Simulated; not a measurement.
# Fe3Si, r2SCAN: a self-consistent calculation at fixed positions

Program: an electronic-structure code (development build), plane waves with its own PAW datasets. The cell is a known structure type with other elements put in, then strained and with its atoms displaced. It was generated, and needn't be a real material.

## Input

Lengths are in Å, energies in eV and positions fractional. Keys for the starting density, mixing and convergence are left out.

```yaml
crystal:
  lattice:
    - [-0.007327, 2.796255, 2.855098]
    - [2.788859, 0.047519, 2.800251]
    - [2.767242, 2.719793, 0.069135]
  atoms:
    - { symbol: Fe, position: [0.98282, 0.988213, 0.005609] }
    - { symbol: Fe, position: [0.295861, 0.228201, 0.2505] }
    - { symbol: Fe, position: [0.783253, 0.736272, 0.737537] }
    - { symbol: Si, position: [0.496373, 0.528199, 0.500528] }
kpoints:
  mp_grid: { grid: [6, 6, 6], shift: [0.0, 0.0, 0.0] }
magnetization:
  spin_polarized: false
scf:
  occupations: { method: fermi_dirac }
  lower_state_search: "off"
hamiltonian:
  pseudopotentials: { kind: paw }
  xc: r2scan
basis:
  ecutwfc: 500
```

## Result

- Free energy: -14095.2638 eV per cell, -3523.8159 eV per atom (its zero depends on the PAW datasets)
- Energy extrapolated to zero smearing: -14095.1498 eV per cell
- Valence electrons: 52
- k-points at the start of the run: 112
- Spin: not polarised

Electrons near each atom are the smooth valence density's integral over a sphere (radii in Å: Fe 1.40, Si 1.40). The spheres may overlap, only waves up to 11 Å⁻¹ are summed, and the values aren't ionic charges.

| Atom | Electrons |
|---|---|
| Fe 1 | 16.39 |
| Fe 2 | 16.46 |
| Fe 3 | 16.41 |
| Si 4 | 4.09 |

Long-wave Fourier components of the smooth valence density, as its integral over the cell times exp(-iG·r), in electrons:

| h k l | d, Å | Re | Im |
|---|---|---|---|
| 1 0 0 | 3.251 | 9.65 | 1.48 |
| 1 1 1 | 3.239 | 11.9 | 1.84 |
| 0 1 0 | 3.166 | 11.2 | 1.19 |
| 0 0 1 | 3.133 | 9.57 | -0.45 |
| 1 1 0 | 2.791 | -10.1 | 4.88 |
| 0 1 1 | 2.782 | -9.91 | -3.05 |
| 1 0 1 | 2.732 | -9.51 | 5.39 |
| 2 1 1 | 1.998 | 23.7 | -3.55 |
| 1 2 1 | 1.976 | 24.5 | 2.02 |
| 1 0 -1 | 1.965 | 23.9 | -3.45 |
| 1 -1 0 | 1.960 | 23.4 | -5.47 |
| 1 1 2 | 1.939 | 24.1 | -0.08 |
| 0 1 -1 | 1.910 | 23.7 | 2.05 |
| 2 2 1 | 1.701 | 5.88 | 2.46 |

This state isn't known to be the ground state.
